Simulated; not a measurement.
# HoH3, r2SCAN: a self-consistent calculation at fixed positions

Program: an electronic-structure code (development build), plane waves with its own PAW datasets. The cell is a known structure type with other elements put in, then strained and with its atoms displaced. It was generated, and needn't be a real material.

## Input

Lengths are in Å, energies in eV and positions fractional. Keys for the starting density, mixing and convergence are left out.

```yaml
crystal:
  lattice:
    - [3.467636, 0.041414, -0.041918]
    - [0.041414, 3.641142, -0.056515]
    - [-0.041918, -0.056515, 3.536423]
  atoms:
    - { symbol: Ho, position: [0.993236, 0.020858, 0.987371] }
    - { symbol: H, position: [0.012329, 0.471945, 0.508201] }
    - { symbol: H, position: [0.490844, 0.007314, 0.494842] }
    - { symbol: H, position: [0.490511, 0.507657, 0.995139] }
kpoints:
  mp_grid: { grid: [5, 5, 5], shift: [0.5, 0.5, 0.5] }
magnetization:
  spin_polarized: false
scf:
  occupations: { method: fermi_dirac, width: 0.0203 }
  lower_state_search: standard
hamiltonian:
  pseudopotentials: { kind: paw }
  xc: r2scan
basis:
  ecutwfc: 500
```

## Result

- Free energy: -11376.6352 eV per cell, -2844.1588 eV per atom (its zero depends on the PAW datasets)
- Energy extrapolated to zero smearing: -11376.6144 eV per cell
- Valence electrons: 24
- k-points at the start of the run: 63
- Spin: not polarised

Electrons near each atom are the smooth valence density's integral over a sphere (radii in Å: Ho 1.40, H 0.66). The spheres may overlap, only waves up to 11 Å⁻¹ are summed, and the values aren't ionic charges.

| Atom | Electrons |
|---|---|
| Ho 1 | 18.73 |
| H 2 | 0.61 |
| H 3 | 0.62 |
| H 4 | 0.61 |

Long-wave Fourier components of the smooth valence density, as the integral over the cell of the density times exp(-iG·r), in electrons:

| h k l | d, Å | Re | Im |
|---|---|---|---|
| 0 1 0 | 3.639 | 14.1 | -2.15 |
| 0 0 1 | 3.534 | 13.9 | 1.23 |
| 1 0 0 | 3.466 | 13.8 | 0.47 |
| 0 1 -1 | 2.576 | 11.2 | -2.26 |
| 1 1 0 | 2.539 | 11.3 | -1.15 |
| 1 0 -1 | 2.504 | 11.2 | -0.43 |
| 0 1 1 | 2.497 | 11.1 | -0.49 |
| 1 -1 0 | 2.482 | 10.9 | 2.20 |
| 1 0 1 | 2.446 | 10.9 | 1.48 |
| 1 1 -1 | 2.101 | 11.3 | -1.58 |
| 1 -1 1 | 2.035 | 10.7 | 2.37 |
| 1 -1 -1 | 2.027 | 10.9 | 0.87 |
| 1 1 1 | 2.025 | 10.9 | 0.00 |
| 0 2 0 | 1.819 | 9.11 | -2.09 |

This state isn't known to be the ground state. Spin polarisation was switched off, and a magnetic state may lie much lower.
